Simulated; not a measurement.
# Ge2Ag2La2, a composed functional: a self-consistent calculation at fixed positions

Program: an electronic-structure code (development build), plane waves with its own PAW datasets. The cell matches entry 1509369 of the Crystallography Open Database, at 1.019 times its volume per atom.

## Input

Lengths are in Å, energies in eV and positions fractional. Keys for the starting density, mixing and convergence are left out.

```yaml
crystal:
  lattice:
    - [2.293914, 3.973176, 0.0]
    - [-2.293914, 3.973176, 0.0]
    - [0.0, 0.0, 7.947359]
  atoms:
    - { symbol: Ge, position: [0.3333, 0.3334, 0.4582] }
    - { symbol: Ge, position: [0.6666, 0.6667, 0.9582] }
    - { symbol: Ag, position: [0.3333, 0.3334, 0.0014] }
    - { symbol: Ag, position: [0.6666, 0.6667, 0.5014] }
    - { symbol: La, position: [0.0, 0.0, 0.25] }
    - { symbol: La, position: [0.0, 0.0, 0.75] }
kpoints:
  mp_grid: { grid: [3, 3, 1], shift: [0, 0, 0] }
magnetization:
  spin_polarized: false
scf:
  occupations: { method: fermi_dirac }
hamiltonian:
  pseudopotentials: { kind: paw }
  xc: { exchange: pbesol, correlation: pbesol, exx: { coeff: 0.181 } }
basis:
  ecutwfc: 420
```

## Result

The hybrid ran on the mesh above. Its free energy and density were then corrected to a 5×5×3 mesh, by adding the change that a PBEsol run showed between the two meshes.

- Free energy: -35969.2455 eV per cell, -5994.8743 eV per atom (its zero depends on the PAW datasets)
- Valence electrons: 88
- k-points at the start of the run: 4
- Spin: not polarised

Electrons near each atom are the smooth valence density's integral over a sphere (radii in Å: Ge 1.40, Ag 1.40, La 1.40). The spheres may overlap, only waves up to 11 Å⁻¹ are summed, and the values aren't ionic charges.

| Atom | Electrons |
|---|---|
| Ge 1 | 12.96 |
| Ge 2 | 12.96 |
| Ag 3 | 18.20 |
| Ag 4 | 18.20 |
| La 5 | 8.14 |
| La 6 | 8.14 |

Long-wave Fourier components of the smooth valence density, as the integral over the cell of the density times exp(-iG·r), in electrons:

| h k l | d, Å | Re | Im |
|---|---|---|---|
| 0 0 2 | 3.974 | 37.3 | 10.7 |
| 1 1 0 | 3.973 | -14.4 | 0.00 |
| 0 1 0 | 3.973 | -14.4 | 0.01 |
| 1 0 0 | 3.973 | -14.4 | -0.01 |
| 1 1 1 | 3.554 | 5.06 | 6.61 |
| 1 1 -1 | 3.554 | -5.06 | 6.61 |
| 0 1 1 | 3.554 | -5.05 | -6.61 |
| 0 1 -1 | 3.554 | 5.05 | -6.62 |
| 1 0 1 | 3.554 | -5.05 | -6.62 |
| 1 0 -1 | 3.554 | 5.05 | -6.61 |
| 1 1 2 | 2.810 | -27.0 | -4.47 |
| 1 1 -2 | 2.810 | -27.0 | 4.47 |
| 0 1 2 | 2.810 | -27.0 | -4.47 |
| 0 1 -2 | 2.810 | -27.0 | 4.48 |

This state isn't known to be the ground state.
